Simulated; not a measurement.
# Mg2In2, a composed functional: a self-consistent calculation at fixed positions

Program: an electronic-structure code (development build), plane waves with its own PAW datasets. The cell matches entry 1538230 of the Crystallography Open Database, at 1.002 times its volume per atom.

## Input

Lengths are in Å, energies in eV and positions fractional. Keys for the starting density, mixing and convergence are left out.

```yaml
crystal:
  lattice:
    - [4.582574, 0.0, 0.0]
    - [0.0, 4.582574, 0.0]
    - [0.0, 0.0, 4.394469]
  atoms:
    - { symbol: Mg, position: [0.0, 0.5, 0.5] }
    - { symbol: Mg, position: [0.5, 0.0, 0.5] }
    - { symbol: In, position: [0.0, 0.0, 0.0] }
    - { symbol: In, position: [0.5, 0.5, 0.0] }
kpoints:
  mp_grid: { grid: [4, 4, 4], shift: [0.5, 0.5, 0.0] }
magnetization:
  spin_polarized: false
scf:
  occupations: { method: fermi_dirac, width: 0.0202 }
  lower_state_search: "off"
hamiltonian:
  pseudopotentials: { kind: paw }
  xc: { exchange: pbe, correlation: pbe }
basis:
  ecutwfc: 420
```

## Result

- Free energy: -15043.7148 eV per cell, -3760.9287 eV per atom (its zero depends on the PAW datasets)
- Energy extrapolated to zero smearing: -15043.7141 eV per cell
- Valence electrons: 46
- k-points at the start of the run: 9
- Spin: not polarised

Electrons near each atom are the smooth valence density's integral over a sphere (radii in Å: Mg 1.40, In 1.40). The spheres may overlap, only waves up to 11 Å⁻¹ are summed, and the values aren't ionic charges.

| Atom | Electrons |
|---|---|
| Mg 1 | 8.85 |
| Mg 2 | 8.85 |
| In 3 | 11.48 |
| In 4 | 11.48 |

Long-wave Fourier components of the smooth valence density, as its integral over the cell times exp(-iG·r), in electrons:

| h k l | d, Å | Re | Im |
|---|---|---|---|
| 0 0 1 | 4.394 | 3.27 | 0.00 |
| 1 1 0 | 3.240 | 1.57 | 0.00 |
| 1 -1 0 | 3.240 | 1.57 | 0.00 |
| 1 1 1 | 2.608 | 26.3 | 0.00 |
| 1 1 -1 | 2.608 | 26.3 | 0.00 |
| 1 -1 1 | 2.608 | 26.3 | 0.00 |
| 1 -1 -1 | 2.608 | 26.3 | 0.00 |
| 0 2 0 | 2.291 | 23.7 | 0.00 |
| 2 0 0 | 2.291 | 23.7 | 0.00 |
| 0 0 2 | 2.197 | 22.7 | 0.00 |
| 0 2 1 | 2.032 | -1.99 | 0.00 |
| 0 2 -1 | 2.032 | -1.99 | 0.00 |
| 2 0 1 | 2.032 | -1.99 | 0.00 |
| 2 0 -1 | 2.032 | -1.99 | 0.00 |

This state isn't known to be the ground state.
